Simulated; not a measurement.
# Mn2Cu, LDA with spin-orbit coupling: a self-consistent calculation at fixed positions

Program: an electronic-structure code (development build), plane waves with its own PAW datasets. The cell is a known structure type with other elements put in, at an estimated volume. It was generated, and needn't be a real material.

## Input

Lengths are in Å, energies in eV and positions fractional. Keys for the starting density, mixing and convergence are left out.

```yaml
crystal:
  lattice:
    - [2.75550169, 0.0, 0.0]
    - [-1.37775084, 2.38633446, 0.0]
    - [0.0, 0.0, 6.74943605]
  atoms:
    - { symbol: Mn, position: [0.0, 0.0, 0.0], spin: 2.87, spin_axis: [-0.97045, -0.04005, 0.23794] }
    - { symbol: Mn, position: [0.333333333, 0.666666667, 0.333333333], spin: 2.87, spin_axis: [-0.33475, -0.71303, 0.61605] }
    - { symbol: Cu, position: [0.666666667, 0.333333333, 0.666666667] }
kpoints:
  mp_grid: { grid: [7, 7, 3], shift: [0.0, 0.0, 0.5] }
magnetization:
  noncollinear: true
  spin_orbit: true
scf:
  occupations: { method: fermi_dirac, width: 0.0304 }
hamiltonian:
  pseudopotentials: { kind: paw_fr }
  xc: lda
basis:
  ecutwfc: 420
```

## Result

The moments were held by a constraint that the input above leaves out: spin_locking {"lock_directions": true}.

- Free energy: -14236.5055 eV per cell, -4745.5018 eV per atom (its zero depends on the PAW datasets)
- Energy extrapolated to zero smearing: -14236.5001 eV per cell
- Valence electrons: 49
- k-points at the start of the run: 147
- Spin: spinor wavefunctions
- Total spin moment of the cell: about (-4.4, -2.5, 2.9) μB

Electrons near each atom are the smooth valence density's integral over a sphere (radii in Å: Mn 1.40, Cu 1.40). The spheres may overlap, only waves up to 11 Å⁻¹ are summed, and the values aren't ionic charges. The spin moments are the program's own, under a smooth weight round each atom that overlaps its neighbours', so an atom can show some of a neighbour's spin and they needn't add up to the total.

| Atom | Electrons | Spin moment (x, y, z), μB |
|---|---|---|
| Mn 1 | 14.30 | -2.95, -0.12, 0.72 |
| Mn 2 | 14.30 | -1.02, -2.16, 1.87 |
| Cu 3 | 18.45 | -0.09, -0.05, 0.06 |

Long-wave Fourier components of the smooth valence density, as its integral over the cell times exp(-iG·r), in electrons:

| h k l | d, Å | Re | Im |
|---|---|---|---|
| 0 0 1 | 6.749 | -2.05 | 3.55 |
| 0 0 2 | 3.375 | -2.12 | -3.68 |
| 1 0 0 | 2.386 | -2.03 | 3.52 |
| 1 -1 0 | 2.386 | -2.03 | -3.52 |
| 0 1 0 | 2.386 | -2.03 | -3.52 |
| 1 0 1 | 2.250 | -2.01 | -3.49 |
| 1 0 -1 | 2.250 | 29.1 | 0.00 |
| 1 -1 1 | 2.250 | 29.1 | 0.00 |
| 1 -1 -1 | 2.250 | -2.01 | 3.49 |
| 0 1 1 | 2.250 | 29.1 | 0.00 |
| 0 1 -1 | 2.250 | -2.01 | 3.49 |
| 0 0 3 | 2.250 | 29.1 | 0.00 |
| 1 0 2 | 1.948 | 25.7 | 0.00 |
| 1 0 -2 | 1.948 | -1.90 | -3.29 |
